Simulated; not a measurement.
# Ta2O5, a composed functional: a self-consistent calculation at fixed positions

Program: an electronic-structure code (development build), plane waves with its own PAW datasets. The cell is strained, with displaced atoms. It was generated, and needn't be a real material.

## Input

Lengths are in Å, energies in eV and positions fractional. Keys for the starting density, mixing and convergence are left out.

```yaml
crystal:
  lattice:
    - [2.66404392, 2.36719682, -0.02351094]
    - [2.69599769, -2.40272805, -0.02197026]
    - [1.92379941, -0.01060873, -5.69902432]
  atoms:
    - { symbol: Ta, position: [0.21290488, 0.21057802, 0.73216308] }
    - { symbol: Ta, position: [0.78132601, 0.78407368, 0.26797927] }
    - { symbol: O, position: [0.35154253, 0.02021021, 0.06641376] }
    - { symbol: O, position: [0.97608631, 0.64530753, 0.93155717] }
    - { symbol: O, position: [0.77434245, 0.41062666, 0.68171937] }
    - { symbol: O, position: [0.58631093, 0.22453694, 0.32611079] }
    - { symbol: O, position: [0.19683807, 0.80507231, 0.50127571] }
kpoints:
  mp_grid: { grid: [5, 5, 3], shift: [0.0, 0.5, 0.5] }
magnetization:
  spin_polarized: false
scf:
  occupations: { method: fermi_dirac, width: 0.0606 }
  lower_state_search: "off"
hamiltonian:
  pseudopotentials: { kind: paw }
  xc: { exchange: r2scan, correlation: pbesol }
total_charge: -2
basis:
  ecutwfc: 500
```

## Result

- Free energy: -22735.5279 eV per cell, -3247.9326 eV per atom (its zero depends on the PAW datasets)
- Energy extrapolated to zero smearing: -22735.5132 eV per cell
- Valence electrons: 58
- k-points at the start of the run: 38
- Spin: not polarised

Electrons near each atom are the smooth valence density's integral over a sphere (radii in Å: Ta 1.40, O 0.95). The spheres may overlap, only waves up to 11 Å⁻¹ are summed, and the values aren't ionic charges.

| Atom | Electrons |
|---|---|
| Ta 1 | 12.24 |
| Ta 2 | 12.15 |
| O 3 | 5.87 |
| O 4 | 5.86 |
| O 5 | 6.10 |
| O 6 | 6.07 |
| O 7 | 5.91 |

Long-wave Fourier components of the smooth valence density, as its integral over the cell times exp(-iG·r), in electrons:

| h k l | d, Å | Re | Im |
|---|---|---|---|
| 0 0 1 | 5.683 | -2.45 | 0.22 |
| 0 1 0 | 3.494 | 3.69 | 0.46 |
| 1 0 0 | 3.450 | 3.34 | -0.38 |
| 0 1 1 | 3.331 | 11.4 | -5.77 |
| 1 0 1 | 3.294 | 11.5 | 6.33 |
| 0 0 2 | 2.841 | -6.99 | 0.28 |
| 0 1 -1 | 2.716 | -6.97 | 8.00 |
| 1 0 -1 | 2.693 | -6.46 | -8.17 |
| 1 1 1 | 2.659 | -0.54 | 0.02 |
| 1 1 0 | 2.532 | -7.90 | -0.46 |
| 0 1 2 | 2.498 | -1.52 | 7.33 |
| 1 0 2 | 2.483 | -2.24 | -7.85 |
| 1 -1 0 | 2.385 | -1.89 | -14.8 |
| 1 1 2 | 2.302 | -3.47 | 0.15 |

This state isn't known to be the ground state.
